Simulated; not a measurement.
# Sb2Mn2EuSn2H8, a composed functional: a self-consistent calculation at fixed positions

Program: an electronic-structure code (development build), plane waves with its own PAW datasets. The cell is a stack of two films. It was generated, and needn't be a real material.

## Input

Lengths are in Å, energies in eV and positions fractional. Keys for the starting density, mixing and convergence are left out.

```yaml
crystal:
  lattice:
    - [4.799253, -0.018261, -0.060432]
    - [-2.173847, -4.041969, -0.035246]
    - [-0.203437, 0.252418, 16.406671]
  atoms:
    - { symbol: Sb, position: [0.573802, 0.941337, 0.258761] }
    - { symbol: Sb, position: [0.181095, 0.271812, 0.025784] }
    - { symbol: Mn, position: [0.554225, 0.978669, 0.420806] }
    - { symbol: Mn, position: [0.25273, 0.340497, 0.315808] }
    - { symbol: Eu, position: [0.906011, 0.611088, 0.140083] }
    - { symbol: Sn, position: [0.381717, 0.082789, 0.796424] }
    - { symbol: Sn, position: [0.916313, 0.991817, 0.543394] }
    - { symbol: H, position: [0.091503, 0.186054, 0.823291] }
    - { symbol: H, position: [0.704473, 0.45082, 0.764254] }
    - { symbol: H, position: [0.188748, 0.937869, 0.51387] }
    - { symbol: H, position: [0.65452, 0.671291, 0.57707] }
    - { symbol: H, position: [0.269221, 0.804249, 0.707097] }
    - { symbol: H, position: [0.494395, 0.962639, 0.881589] }
    - { symbol: H, position: [0.003901, 0.259015, 0.635977] }
    - { symbol: H, position: [0.756675, 0.581036, 0.959976] }
kpoints:
  mp_grid: { grid: [4, 5, 2], shift: [0.5, 0.0, 0.5] }
magnetization:
  spin_polarized: false
scf:
  occupations: { method: fermi_dirac, width: 0.0994 }
  lower_state_search: "off"
hamiltonian:
  pseudopotentials: { kind: paw }
  xc:
    exchange: { pbe: { weight: 1.0, kappa: 0.512, mu: 0.2542 } }
    correlation: lda
basis:
  ecutwfc: 420
```

## Result

- Free energy: -42160.0556 eV per cell, -2810.6704 eV per atom (its zero depends on the PAW datasets)
- Energy extrapolated to zero smearing: -42159.6007 eV per cell
- Valence electrons: 113
- k-points at the start of the run: 20
- Spin: not polarised

Electrons near each atom are the smooth valence density's integral over a sphere (radii in Å: Sb 1.40, Mn 1.40, Eu 1.40, Sn 1.40, H 0.66). The spheres may overlap, only waves up to 11 Å⁻¹ are summed, and the values aren't ionic charges.

| Atom | Electrons |
|---|---|
| Sb 1 | 13.21 |
| Sb 2 | 12.98 |
| Mn 3 | 14.05 |
| Mn 4 | 13.98 |
| Eu 5 | 14.69 |
| Sn 6 | 12.49 |
| Sn 7 | 12.75 |
| H 8 | 0.67 |
| H 9 | 0.66 |
| H 10 | 0.78 |
| H 11 | 0.76 |
| H 12 | 0.63 |
| H 13 | 0.68 |
| H 14 | 0.61 |
| H 15 | 0.49 |

Long-wave Fourier components of the smooth valence density, as its integral over the cell times exp(-iG·r), in electrons:

| h k l | d, Å | Re | Im |
|---|---|---|---|
| 0 0 1 | 16.397 | -4.48 | -28.5 |
| 0 0 2 | 8.198 | -5.24 | 4.69 |
| 0 0 3 | 5.466 | -4.70 | -6.67 |
| 1 0 0 | 4.233 | -5.33 | -7.96 |
| 1 0 -1 | 4.136 | 5.84 | -13.0 |
| 0 0 4 | 4.099 | 11.3 | -24.3 |
| 1 0 1 | 4.063 | 14.6 | -8.04 |
| 0 1 0 | 4.049 | 23.9 | -11.6 |
| 1 -1 0 | 4.020 | 4.14 | 8.51 |
| 0 1 -1 | 3.959 | -27.4 | -13.9 |
| 1 -1 -1 | 3.908 | -13.7 | -19.8 |
| 0 1 1 | 3.903 | -18.7 | 2.60 |
| 1 -1 1 | 3.901 | 19.0 | -13.2 |
| 1 0 -2 | 3.819 | 5.00 | 35.7 |

This state isn't known to be the ground state.
